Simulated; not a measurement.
# C6H6, r2SCAN: a self-consistent calculation at fixed positions

Program: an electronic-structure code (development build), plane waves with its own PAW datasets. The system is an isolated atom, molecule or cluster in a periodic box.

## Input

Lengths are in Å, energies in eV and positions fractional. Keys for the starting density, mixing and convergence are left out.

```yaml
crystal:
  lattice:
    - [16.009716, 0.0, 0.0]
    - [0.0, 15.939965, 0.0]
    - [0.0, 0.0, 11.883018]
  atoms:
    - { symbol: C, position: [0.560358002, 0.560376462, 0.486827483] }
    - { symbol: C, position: [0.477722458, 0.584520918, 0.485052709] }
    - { symbol: C, position: [0.417022129, 0.52311373, 0.498639044] }
    - { symbol: C, position: [0.440876839, 0.439187459, 0.513261551] }
    - { symbol: C, position: [0.522570901, 0.416328768, 0.517001225] }
    - { symbol: C, position: [0.585767975, 0.477159707, 0.503993736] }
    - { symbol: H, position: [0.609707263, 0.608814245, 0.473613227] }
    - { symbol: H, position: [0.459562441, 0.647353269, 0.473042828] }
    - { symbol: H, position: [0.351110323, 0.540391888, 0.497965432] }
    - { symbol: H, position: [0.391887921, 0.391040622, 0.523577384] }
    - { symbol: H, position: [0.543456538, 0.352646731, 0.526957172] }
    - { symbol: H, position: [0.648889677, 0.460082036, 0.501856373] }
kpoints:
  mp_grid: { grid: [1, 1, 1], shift: [0.0, 0.0, 0.0] }
magnetization:
  spin_polarized: false
scf:
  occupations: { method: fermi_dirac }
  lower_state_search: "off"
hamiltonian:
  pseudopotentials: { kind: paw }
  xc: r2scan
basis:
  ecutwfc: 500
```

## Result

- Free energy: -1605.6390 eV per cell, -133.8033 eV per atom (its zero depends on the PAW datasets)
- Energy extrapolated to zero smearing: -1605.6390 eV per cell
- Valence electrons: 30
- k-points at the start of the run: 1
- Spin: not polarised

Electrons near each atom are the smooth valence density's integral over a sphere (radii in Å: C 1.06, H 0.66). The spheres may overlap, only waves up to 11 Å⁻¹ are summed, and the values aren't ionic charges.

| Atom | Electrons |
|---|---|
| C 1 | 4.68 |
| C 2 | 4.78 |
| C 3 | 4.69 |
| C 4 | 4.73 |
| C 5 | 4.75 |
| C 6 | 4.70 |
| H 7 | 0.85 |
| H 8 | 0.92 |
| H 9 | 0.88 |
| H 10 | 0.86 |
| H 11 | 0.90 |
| H 12 | 0.93 |

Long-wave Fourier components of the smooth valence density, as its integral over the cell times exp(-iG·r), in electrons:

| h k l | d, Å | Re | Im |
|---|---|---|---|
| 1 0 0 | 16.010 | -26.5 | 0.12 |
| 0 1 0 | 15.940 | -26.5 | 0.02 |
| 0 0 1 | 11.883 | -28.8 | 0.10 |
| 1 1 0 | 11.296 | 23.4 | -0.12 |
| 1 -1 0 | 11.296 | 23.2 | -0.09 |
| 1 0 1 | 9.542 | 25.5 | -0.21 |
| 1 0 -1 | 9.542 | 25.3 | -0.02 |
| 0 1 1 | 9.527 | 26.5 | -0.12 |
| 0 1 -1 | 9.527 | 24.4 | 0.08 |
| 1 1 1 | 8.187 | -23.5 | 0.23 |
| 1 1 -1 | 8.187 | -21.3 | 0.01 |
| 1 -1 1 | 8.187 | -21.4 | 0.16 |
| 1 -1 -1 | 8.187 | -23.1 | 0.02 |
| 2 0 0 | 8.005 | 17.7 | -0.16 |

This state isn't known to be the ground state.
